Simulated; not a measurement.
# La2NiO3, r2SCAN: a self-consistent calculation at fixed positions

Program: an electronic-structure code (development build), plane waves with its own PAW datasets. The cell is a known structure type with other elements put in, at an estimated volume. It was generated, and needn't be a real material.

## Input

Lengths are in Å, energies in eV and positions fractional. Keys for the starting density, mixing and convergence are left out.

```yaml
crystal:
  lattice:
    - [0.0, 0.0, 3.39885928]
    - [0.0, -3.9411742, 0.0]
    - [6.38211656, 1.9705871, -1.69942964]
  atoms:
    - { symbol: La, position: [0.65, 0.15, 0.3] }
    - { symbol: La, position: [0.35, 0.85, 0.7] }
    - { symbol: Ni, position: [0.0, 0.5, 0.0] }
    - { symbol: O, position: [0.84, 0.34, 0.68] }
    - { symbol: O, position: [0.16, 0.66, 0.32] }
    - { symbol: O, position: [0.0, 0.0, 0.0] }
kpoints:
  mp_grid: { grid: [6, 5, 3], shift: [0.5, 0.5, 0.5] }
magnetization:
  spin_polarized: false
scf:
  occupations: { method: fermi_dirac }
  lower_state_search: "off"
hamiltonian:
  pseudopotentials: { kind: paw }
  xc: r2scan
basis:
  ecutwfc: 500
```

## Result

- Free energy: -20088.1187 eV per cell, -3348.0198 eV per atom (its zero depends on the PAW datasets)
- Energy extrapolated to zero smearing: -20088.0739 eV per cell
- Valence electrons: 58
- k-points at the start of the run: 45
- Spin: not polarised

Electrons near each atom are the smooth valence density's integral over a sphere (radii in Å: La 1.40, Ni 1.38, O 0.95). The spheres may overlap, only waves up to 11 Å⁻¹ are summed, and the values aren't ionic charges.

| Atom | Electrons |
|---|---|
| La 1 | 8.29 |
| La 2 | 8.29 |
| Ni 3 | 17.96 |
| O 4 | 5.70 |
| O 5 | 5.70 |
| O 6 | 5.74 |

Long-wave Fourier components of the smooth valence density, as its integral over the cell times exp(-iG·r), in electrons:

| h k l | d, Å | Re | Im |
|---|---|---|---|
| 0 0 1 | 6.382 | 12.4 | 0.00 |
| 0 1 0 | 3.766 | -8.78 | 0.00 |
| 0 1 -1 | 3.766 | -8.78 | 0.00 |
| 1 0 0 | 3.284 | 18.5 | 0.00 |
| 1 0 -1 | 3.284 | 18.5 | 0.00 |
| 0 0 2 | 3.191 | 5.57 | 0.00 |
| 0 1 1 | 2.891 | -7.45 | 0.00 |
| 0 1 -2 | 2.891 | -7.45 | 0.00 |
| 1 0 1 | 2.656 | 14.7 | 0.00 |
| 1 0 -2 | 2.656 | 14.7 | 0.00 |
| 1 1 -1 | 2.574 | -22.5 | 0.00 |
| 1 -1 0 | 2.574 | -22.5 | 0.00 |
| 1 1 0 | 2.387 | -3.39 | 0.00 |
| 1 1 -2 | 2.387 | -3.39 | 0.00 |

This state isn't known to be the ground state.
